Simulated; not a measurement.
# O6V4, HSE06: a self-consistent calculation at fixed positions

Program: an electronic-structure code (development build), plane waves with its own PAW datasets. The cell matches entry 1539770 of the Crystallography Open Database, at 1.000 times its volume per atom.

## Input

Lengths are in Å, energies in eV and positions fractional. Keys for the starting density, mixing and convergence are left out.

```yaml
crystal:
  lattice:
    - [4.3, 2.501, 0.0]
    - [4.3, -2.501, 0.0]
    - [5.57146, 0.0, -4.64691]
  atoms:
    - { symbol: O, position: [0.193, 0.503, 0.245] }
    - { symbol: O, position: [0.497, 0.807, 0.255] }
    - { symbol: O, position: [0.807, 0.497, 0.755] }
    - { symbol: O, position: [0.503, 0.193, 0.745] }
    - { symbol: O, position: [0.191, 0.809, 0.75] }
    - { symbol: O, position: [0.809, 0.191, 0.25] }
    - { symbol: V, position: [0.7717, 0.7701, 0.9553] }
    - { symbol: V, position: [0.2299, 0.2283, 0.5447] }
    - { symbol: V, position: [0.2283, 0.2299, 0.0447] }
    - { symbol: V, position: [0.7701, 0.7717, 0.4553] }
kpoints:
  mp_grid: { grid: [3, 3, 2], shift: [0, 0, 0] }
magnetization:
  spin_polarized: false
scf:
  occupations: { method: fermi_dirac }
hamiltonian:
  pseudopotentials: { kind: paw }
  xc: hse06
basis:
  ecutwfc: 420
```

## Result

The hybrid ran on the mesh above. Its free energy and density were then corrected to a 5×5×4 mesh, by adding the change that a PBE run showed between the two meshes.

- Free energy: -15044.7891 eV per cell, -1504.4789 eV per atom (its zero depends on the PAW datasets)
- Valence electrons: 88
- k-points at the start of the run: 8
- Spin: not polarised

Electrons near each atom are the smooth valence density's integral over a sphere (radii in Å: O 0.95, V 1.40). The spheres may overlap, only waves up to 11 Å⁻¹ are summed, and the values aren't ionic charges.

| Atom | Electrons |
|---|---|
| O 1 | 5.78 |
| O 2 | 5.78 |
| O 3 | 5.78 |
| O 4 | 5.78 |
| O 5 | 6.26 |
| O 6 | 6.26 |
| V 7 | 14.29 |
| V 8 | 14.29 |
| V 9 | 14.29 |
| V 10 | 14.29 |

Long-wave Fourier components of the smooth valence density, as its integral over the cell times exp(-iG·r), in electrons:

| h k l | d, Å | Re | Im |
|---|---|---|---|
| 1 0 1 | 4.109 | 0.11 | 0.00 |
| 0 1 1 | 4.109 | -0.11 | 0.00 |
| 1 0 0 | 3.703 | 2.14 | 0.00 |
| 0 1 0 | 3.703 | 2.14 | 0.00 |
| 1 1 2 | 3.603 | -37.5 | 0.00 |
| 1 1 0 | 2.754 | -27.2 | 0.00 |
| 0 1 2 | 2.690 | -10.9 | 0.00 |
| 1 0 2 | 2.690 | -10.9 | 0.00 |
| 1 -1 0 | 2.501 | 17.0 | 0.00 |
| 1 2 2 | 2.486 | -6.88 | 0.00 |
| 2 1 2 | 2.486 | -6.88 | 0.00 |
| 0 1 -1 | 2.362 | -0.59 | 0.00 |
| 1 0 -1 | 2.362 | 0.59 | 0.00 |
| 0 0 2 | 2.324 | 0.89 | 0.00 |

This state isn't known to be the ground state.
